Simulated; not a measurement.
# Ge2La2Cu2, PBE: a self-consistent calculation at fixed positions

Program: an electronic-structure code (development build), plane waves with its own PAW datasets. The cell is a known structure type with other elements put in, at an estimated volume. It was generated, and needn't be a real material.

## Input

Lengths are in Å, energies in eV and positions fractional. Keys for the starting density, mixing and convergence are left out.

```yaml
crystal:
  lattice:
    - [2.170276, 3.759027, 0.0]
    - [-2.170276, 3.759027, 0.0]
    - [0.0, 0.0, 7.980219]
  atoms:
    - { symbol: Ge, position: [0.3333, 0.3334, 0.25] }
    - { symbol: Ge, position: [0.6666, 0.6667, 0.75] }
    - { symbol: La, position: [0.0, 0.0, 0.0] }
    - { symbol: La, position: [0.0, 0.0, 0.5] }
    - { symbol: Cu, position: [0.3333, 0.3334, 0.75] }
    - { symbol: Cu, position: [0.6666, 0.6667, 0.25] }
kpoints:
  mp_grid: { grid: [5, 5, 3], shift: [0.0, 0.0, 0.0] }
magnetization:
  spin_polarized: false
scf:
  occupations: { method: gaussian, width: 0.075 }
  lower_state_search: "off"
hamiltonian:
  pseudopotentials: { kind: paw }
  xc: pbe
basis:
  ecutwfc: 420
```

## Result

- Free energy: -34344.4986 eV per cell, -5724.0831 eV per atom (its zero depends on the PAW datasets)
- Energy extrapolated to zero smearing: -34344.4971 eV per cell
- Valence electrons: 88
- k-points at the start of the run: 18
- Spin: not polarised

Electrons near each atom are the smooth valence density's integral over a sphere (radii in Å: Ge 1.40, La 1.40, Cu 1.40). The spheres may overlap, only waves up to 11 Å⁻¹ are summed, and the values aren't ionic charges.

| Atom | Electrons |
|---|---|
| Ge 1 | 13.15 |
| Ge 2 | 13.15 |
| La 3 | 8.24 |
| La 4 | 8.24 |
| Cu 5 | 18.64 |
| Cu 6 | 18.64 |

Long-wave Fourier components of the smooth valence density, as its integral over the cell times exp(-iG·r), in electrons:

| h k l | d, Å | Re | Im |
|---|---|---|---|
| 0 0 2 | 3.990 | -42.8 | 0.00 |
| 0 1 0 | 3.759 | -15.8 | 0.01 |
| 1 0 0 | 3.759 | -15.8 | -0.01 |
| 1 1 0 | 3.759 | -15.8 | 0.00 |
| 0 1 1 | 3.401 | 8.52 | 0.00 |
| 0 1 -1 | 3.401 | -8.52 | 0.00 |
| 1 0 1 | 3.401 | 8.52 | 0.00 |
| 1 0 -1 | 3.401 | -8.52 | 0.00 |
| 1 1 1 | 3.401 | -8.52 | 0.00 |
| 1 1 -1 | 3.401 | 8.52 | 0.00 |
| 0 1 2 | 2.736 | 29.8 | -0.01 |
| 0 1 -2 | 2.736 | 29.8 | -0.01 |
| 1 0 2 | 2.736 | 29.8 | 0.01 |
| 1 0 -2 | 2.736 | 29.8 | 0.01 |

This state isn't known to be the ground state.
